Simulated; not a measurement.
# BrSe6AuP2, PBE: a self-consistent calculation at fixed positions

Program: an electronic-structure code (development build), plane waves with its own PAW datasets. The cell is a known structure type with other elements put in, then strained and with its atoms displaced. It was generated, and needn't be a real material.

## Input

Lengths are in Å, energies in eV and positions fractional. Keys for the starting density, mixing and convergence are left out.

```yaml
crystal:
  lattice:
    - [6.477561, 0.029773, 0.057627]
    - [3.212905, -5.643531, 0.082833]
    - [2.003441, 0.075009, -6.872663]
  atoms:
    - { symbol: Br, position: [0.306725, 0.364439, 0.006889] }
    - { symbol: Se, position: [0.378176, 0.646359, 0.751295] }
    - { symbol: Se, position: [0.925838, 0.660267, 0.262662] }
    - { symbol: Au, position: [0.642053, 0.698281, 0.001307] }
    - { symbol: Se, position: [0.724022, 0.066043, 0.735733] }
    - { symbol: Se, position: [0.204531, 0.064313, 0.265686] }
    - { symbol: P, position: [0.057885, 0.015136, 0.791929] }
    - { symbol: P, position: [0.932021, 0.026276, 0.161437] }
    - { symbol: Se, position: [0.561951, 0.34295, 0.267102] }
    - { symbol: Se, position: [0.134857, 0.293124, 0.733042] }
kpoints:
  mp_grid: { grid: [4, 3, 3], shift: [0.0, 0.0, 0.0] }
magnetization:
  spin_polarized: false
scf:
  occupations: { method: fermi_dirac, width: 0.0196 }
  lower_state_search: "off"
hamiltonian:
  pseudopotentials: { kind: paw }
  xc: pbe
basis:
  ecutwfc: 420
```

## Result

- Free energy: -50254.6680 eV per cell, -5025.4668 eV per atom (its zero depends on the PAW datasets)
- Energy extrapolated to zero smearing: -50254.6640 eV per cell
- Valence electrons: 132
- k-points at the start of the run: 19
- Spin: not polarised

Electrons near each atom are the smooth valence density's integral over a sphere (radii in Å: Br 1.40, Se 1.40, Au 1.40, P 1.39). The spheres may overlap, only waves up to 11 Å⁻¹ are summed, and the values aren't ionic charges.

| Atom | Electrons |
|---|---|
| Br 1 | 6.10 |
| Se 2 | 14.97 |
| Se 3 | 14.82 |
| Au 4 | 17.59 |
| Se 5 | 15.02 |
| Se 6 | 14.96 |
| P 7 | 5.10 |
| P 8 | 4.66 |
| Se 9 | 14.94 |
| Se 10 | 15.14 |

Long-wave Fourier components of the smooth valence density, as its integral over the cell times exp(-iG·r), in electrons:

| h k l | d, Å | Re | Im |
|---|---|---|---|
| 0 0 1 | 6.889 | 19.2 | 0.15 |
| 0 1 0 | 5.657 | -3.26 | -2.87 |
| 1 0 0 | 5.469 | -5.05 | -0.13 |
| 1 1 0 | 5.452 | -1.95 | -3.37 |
| 1 0 1 | 4.916 | -3.42 | 2.32 |
| 1 1 1 | 4.847 | -9.05 | -2.57 |
| 0 1 -1 | 4.414 | -8.30 | 9.98 |
| 0 1 1 | 4.332 | -3.72 | 16.4 |
| 1 1 -1 | 3.868 | -4.73 | -15.2 |
| 1 0 -1 | 3.845 | -14.8 | 12.9 |
| 0 0 2 | 3.445 | -55.6 | 0.88 |
| 1 0 2 | 3.306 | -10.0 | 11.9 |
| 1 1 2 | 3.268 | -11.1 | -10.9 |
| 1 -1 0 | 3.232 | 25.1 | 5.09 |

This state isn't known to be the ground state.
